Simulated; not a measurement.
# V2F6, BLYP +U: a self-consistent calculation at fixed positions

Program: an electronic-structure code (development build), plane waves with its own PAW datasets. The cell is a slab in vacuum. It was generated, and needn't be a real material.

## Input

Lengths are in Å, energies in eV and positions fractional. Keys for the starting density, mixing and convergence are left out.

```yaml
crystal:
  lattice:
    - [5.085139, 0.0, 0.0]
    - [2.486573, -4.345494, 0.0]
    - [0.0, 0.0, 14.510585]
  atoms:
    - { symbol: V, position: [0.966966, 0.951831, 0.042664], spin: 2.0 }
    - { symbol: V, position: [0.31068, 0.292668, 0.191251], spin: -2.0 }
    - { symbol: F, position: [0.396796, 0.953724, 0.26225] }
    - { symbol: F, position: [0.985392, 0.575155, 0.258007] }
    - { symbol: F, position: [0.59106, 0.353865, 0.25311] }
    - { symbol: F, position: [0.25366, 0.617201, 0.107998] }
    - { symbol: F, position: [0.641418, 0.009122, 0.111667] }
    - { symbol: F, position: [0.03134, 0.228886, 0.111024] }
kpoints:
  mp_grid: { grid: [4, 4, 1], shift: [0.5, 0.5, 0.0] }
magnetization:
  spin_polarized: true
scf:
  occupations: { method: fermi_dirac, width: 0.0253 }
hamiltonian:
  pseudopotentials: { kind: paw }
  xc: blyp
  hubbard:
    projectors: all-electron-ortho-atomic
    sites: [{ species: V, l: d, u_eff: 3.01 }]
basis:
  ecutwfc: 420
```

## Result

- Free energy: -10701.9104 eV per cell, -1337.7388 eV per atom (its zero depends on the PAW datasets)
- Energy extrapolated to zero smearing: -10701.9104 eV per cell
- Valence electrons: 68
- k-points at the start of the run: 8
- Spin: collinear
- Total spin moment of the cell: about 2.0 μB

Electrons near each atom are the smooth valence density's integral over a sphere (radii in Å: V 1.40, F 0.96). The spheres may overlap, only waves up to 11 Å⁻¹ are summed, and the values aren't ionic charges. The spin moments are the program's own, from other spheres that don't overlap.

| Atom | Electrons | Spin moment, μB |
|---|---|---|
| V 1 | 12.74 | 1.93 |
| V 2 | 13.29 | -0.78 |
| F 3 | 6.64 | 0.01 |
| F 4 | 6.64 | 0.02 |
| F 5 | 6.65 | 0.00 |
| F 6 | 6.80 | 0.01 |
| F 7 | 6.79 | 0.01 |
| F 8 | 6.78 | 0.01 |

Long-wave Fourier components of the smooth valence density, as its integral over the cell times exp(-iG·r), in electrons:

| h k l | d, Å | Re | Im |
|---|---|---|---|
| 0 0 1 | 14.511 | 31.4 | -49.4 |
| 0 0 2 | 7.255 | -15.2 | -31.7 |
| 0 0 3 | 4.837 | -8.50 | -0.91 |
| 1 0 0 | 4.414 | 4.24 | -9.57 |
| 1 1 0 | 4.364 | -2.41 | 13.7 |
| 0 1 0 | 4.346 | 6.07 | -9.22 |
| 1 0 1 | 4.223 | 0.61 | 0.31 |
| 1 0 -1 | 4.223 | 19.1 | -6.71 |
| 1 1 1 | 4.179 | 14.5 | 18.0 |
| 1 1 -1 | 4.179 | -1.97 | 1.26 |
| 0 1 1 | 4.163 | 0.05 | -0.86 |
| 0 1 -1 | 4.163 | 19.7 | -4.08 |
| 1 0 2 | 3.771 | 7.92 | 2.36 |
| 1 0 -2 | 3.771 | 21.5 | 11.7 |

This state isn't known to be the ground state.
